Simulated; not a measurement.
# Y2Sr2Cu2S6, a composed functional: a self-consistent calculation at fixed positions

Program: an electronic-structure code (development build), plane waves with its own PAW datasets. The cell is a known structure type with other elements put in, then strained and with its atoms displaced. It was generated, and needn't be a real material.

## Input

Lengths are in Å, energies in eV and positions fractional. Keys for the starting density, mixing and convergence are left out.

```yaml
crystal:
  lattice:
    - [3.896932, 0.019117, -0.006226]
    - [1.916911, -6.627485, -0.089041]
    - [0.01601, -0.133863, -10.282182]
  atoms:
    - { symbol: "Y", position: [0.976717, 0.013922, 0.999127] }
    - { symbol: "Y", position: [0.007194, 0.996266, 0.501457] }
    - { symbol: Sr, position: [0.760984, 0.506844, 0.754915] }
    - { symbol: Sr, position: [0.256781, 0.492652, 0.240111] }
    - { symbol: Cu, position: [0.488754, 0.061999, 0.757554] }
    - { symbol: Cu, position: [0.52332, 0.949083, 0.249011] }
    - { symbol: S, position: [0.351888, 0.277732, 0.92965] }
    - { symbol: S, position: [0.668988, 0.727864, 0.426383] }
    - { symbol: S, position: [0.648008, 0.728259, 0.063545] }
    - { symbol: S, position: [0.347148, 0.283106, 0.568031] }
    - { symbol: S, position: [0.054567, 0.852268, 0.746005] }
    - { symbol: S, position: [0.934074, 0.145951, 0.246036] }
kpoints:
  mp_grid: { grid: [5, 3, 2], shift: [0.0, 0.5, 0.5] }
magnetization:
  spin_polarized: false
scf:
  occupations: { method: fermi_dirac }
  lower_state_search: "off"
hamiltonian:
  pseudopotentials: { kind: paw }
  xc: { exchange: slater, correlation: pbe }
basis:
  ecutwfc: 420
```

## Result

- Free energy: -32391.3477 eV per cell, -2699.2790 eV per atom (its zero depends on the PAW datasets)
- Energy extrapolated to zero smearing: -32391.3471 eV per cell
- Valence electrons: 116
- k-points at the start of the run: 15
- Spin: not polarised

Electrons near each atom are the smooth valence density's integral over a sphere (radii in Å: Y 1.40, Sr 1.40, Cu 1.40, S 1.32). The spheres may overlap, only waves up to 11 Å⁻¹ are summed, and the values aren't ionic charges.

| Atom | Electrons |
|---|---|
| Y 1 | 8.91 |
| Y 2 | 8.86 |
| Sr 3 | 8.01 |
| Sr 4 | 7.99 |
| Cu 5 | 18.72 |
| Cu 6 | 18.74 |
| S 7 | 5.34 |
| S 8 | 5.29 |
| S 9 | 5.27 |
| S 10 | 5.24 |
| S 11 | 5.38 |
| S 12 | 5.40 |

Long-wave Fourier components of the smooth valence density, as its integral over the cell times exp(-iG·r), in electrons:

| h k l | d, Å | Re | Im |
|---|---|---|---|
| 0 0 1 | 10.280 | 1.94 | 0.18 |
| 0 1 0 | 6.635 | 38.1 | -1.63 |
| 0 1 1 | 5.642 | 12.1 | -1.86 |
| 0 1 -1 | 5.510 | -11.4 | -0.67 |
| 0 0 2 | 5.140 | -29.6 | 0.89 |
| 0 1 2 | 4.115 | -10.1 | 2.04 |
| 0 1 -2 | 4.013 | -10.9 | -0.69 |
| 1 0 0 | 3.749 | -19.8 | 2.31 |
| 1 1 0 | 3.729 | -22.5 | 3.32 |
| 1 0 -1 | 3.527 | -0.89 | 0.43 |
| 1 1 1 | 3.517 | -4.61 | 0.53 |
| 1 0 1 | 3.517 | -1.79 | 1.50 |
| 1 1 -1 | 3.494 | 3.35 | 0.31 |
| 0 0 3 | 3.426 | -3.51 | 0.39 |

This state isn't known to be the ground state.
